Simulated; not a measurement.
# Bi2Te2Se, r2SCAN: a self-consistent calculation at fixed positions

Program: an electronic-structure code (development build), plane waves with its own PAW datasets. The cell is a known structure type with other elements put in, at an estimated volume. It was generated, and needn't be a real material.

## Input

Lengths are in Å, energies in eV and positions fractional. Keys for the starting density, mixing and convergence are left out.

```yaml
crystal:
  lattice:
    - [4.299896, 0.0, 0.0]
    - [-2.149948, 3.723824, 0.0]
    - [-2.149948, 1.241275, 10.041653]
  atoms:
    - { symbol: Bi, position: [0.10902, 0.89098, 0.32706] }
    - { symbol: Bi, position: [0.89098, 0.10902, 0.67294] }
    - { symbol: Te, position: [0.71648, 0.28352, 0.14944] }
    - { symbol: Te, position: [0.28352, 0.71648, 0.85056] }
    - { symbol: Se, position: [0.5, 0.5, 0.5] }
kpoints:
  mp_grid: { grid: [5, 5, 2], shift: [0.5, 0.5, 0.5] }
magnetization:
  spin_polarized: false
scf:
  occupations: { method: fermi_dirac }
  lower_state_search: "off"
hamiltonian:
  pseudopotentials: { kind: paw }
  xc: r2scan
basis:
  ecutwfc: 500
```

## Result

- Free energy: -44291.5009 eV per cell, -8858.3002 eV per atom (its zero depends on the PAW datasets)
- Energy extrapolated to zero smearing: -44291.5006 eV per cell
- Valence electrons: 78
- k-points at the start of the run: 15
- Spin: not polarised

Electrons near each atom are the smooth valence density's integral over a sphere (radii in Å: Bi 1.40, Te 1.40, Se 1.40). The spheres may overlap, only waves up to 11 Å⁻¹ are summed, and the values aren't ionic charges.

| Atom | Electrons |
|---|---|
| Bi 1 | 12.67 |
| Bi 2 | 12.67 |
| Te 3 | 14.06 |
| Te 4 | 14.06 |
| Se 5 | 15.03 |

Long-wave Fourier components of the smooth valence density, as its integral over the cell times exp(-iG·r), in electrons:

| h k l | d, Å | Re | Im |
|---|---|---|---|
| 0 0 1 | 10.042 | -10.5 | 0.00 |
| 0 0 2 | 5.021 | -7.05 | 0.00 |
| 0 1 0 | 3.696 | -2.18 | 0.00 |
| 1 -1 -1 | 3.696 | -2.17 | 0.00 |
| 1 0 0 | 3.696 | -2.18 | 0.00 |
| 1 -1 0 | 3.615 | -3.94 | 0.00 |
| 0 1 1 | 3.615 | -3.94 | 0.00 |
| 1 0 -1 | 3.615 | -3.94 | 0.00 |
| 0 0 3 | 3.347 | -13.8 | 0.00 |
| 0 1 -1 | 3.338 | 9.28 | 0.00 |
| 1 0 1 | 3.338 | 9.28 | 0.00 |
| 1 -1 -2 | 3.338 | 9.28 | 0.00 |
| 0 1 2 | 3.168 | -44.3 | 0.00 |
| 1 0 -2 | 3.168 | -44.3 | 0.00 |

This state isn't known to be the ground state.
